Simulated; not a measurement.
# Sn2LaNi2, r2SCAN: a self-consistent calculation at fixed positions

Program: an electronic-structure code (development build), plane waves with its own PAW datasets. The cell is strained, with displaced atoms. It was generated, and needn't be a real material.

## Input

Lengths are in Å, energies in eV and positions fractional. Keys for the starting density, mixing and convergence are left out.

```yaml
crystal:
  lattice:
    - [-0.012193, 4.499473, 0.008694]
    - [4.44985, -0.012193, -0.00205]
    - [2.221171, 2.233711, -5.103531]
  atoms:
    - { symbol: Sn, position: [0.368769, 0.40692, 0.251409] }
    - { symbol: Sn, position: [0.580196, 0.665656, 0.773367] }
    - { symbol: La, position: [0.982466, 0.975597, 0.975216] }
    - { symbol: Ni, position: [0.742909, 0.248608, 0.459311] }
    - { symbol: Ni, position: [0.327917, 0.793728, 0.481037] }
kpoints:
  mp_grid: { grid: [5, 5, 4], shift: [0.5, 0.0, 0.5] }
magnetization:
  spin_polarized: false
scf:
  occupations: { method: cold, width: 0.0465 }
  lower_state_search: "off"
hamiltonian:
  pseudopotentials: { kind: paw }
  xc: r2scan
basis:
  ecutwfc: 500
```

## Result

- Free energy: -30033.3014 eV per cell, -6006.6603 eV per atom (its zero depends on the PAW datasets)
- Energy extrapolated to zero smearing: -30033.3010 eV per cell
- Valence electrons: 75
- k-points at the start of the run: 50
- Spin: not polarised

Electrons near each atom are the smooth valence density's integral over a sphere (radii in Å: Sn 1.40, La 1.40, Ni 1.38). The spheres may overlap, only waves up to 11 Å⁻¹ are summed, and the values aren't ionic charges.

| Atom | Electrons |
|---|---|
| Sn 1 | 12.73 |
| Sn 2 | 12.69 |
| La 3 | 8.22 |
| Ni 4 | 17.70 |
| Ni 5 | 17.76 |

Long-wave Fourier components of the smooth valence density, as the integral over the cell of the density times exp(-iG·r), in electrons:

| h k l | d, Å | Re | Im |
|---|---|---|---|
| 0 0 1 | 5.107 | -23.0 | -5.02 |
| 1 0 0 | 4.123 | -17.8 | -0.07 |
| 1 0 1 | 4.112 | 2.42 | 0.12 |
| 0 1 1 | 4.081 | -15.7 | 6.25 |
| 0 1 0 | 4.078 | -3.35 | 3.55 |
| 1 -1 0 | 3.172 | -7.76 | 8.75 |
| 1 1 1 | 3.155 | -3.76 | 3.44 |
| 1 0 -1 | 2.720 | 16.1 | -0.22 |
| 1 0 2 | 2.710 | 3.19 | -0.15 |
| 0 1 2 | 2.705 | 17.8 | -0.04 |
| 0 1 -1 | 2.703 | 11.4 | -0.92 |
| 1 -1 -1 | 2.699 | 30.8 | -6.26 |
| 1 -1 1 | 2.691 | 27.3 | 2.45 |
| 1 1 0 | 2.687 | 26.6 | -7.50 |

This state isn't known to be the ground state. Spin polarisation was switched off, and a magnetic state may lie much lower.
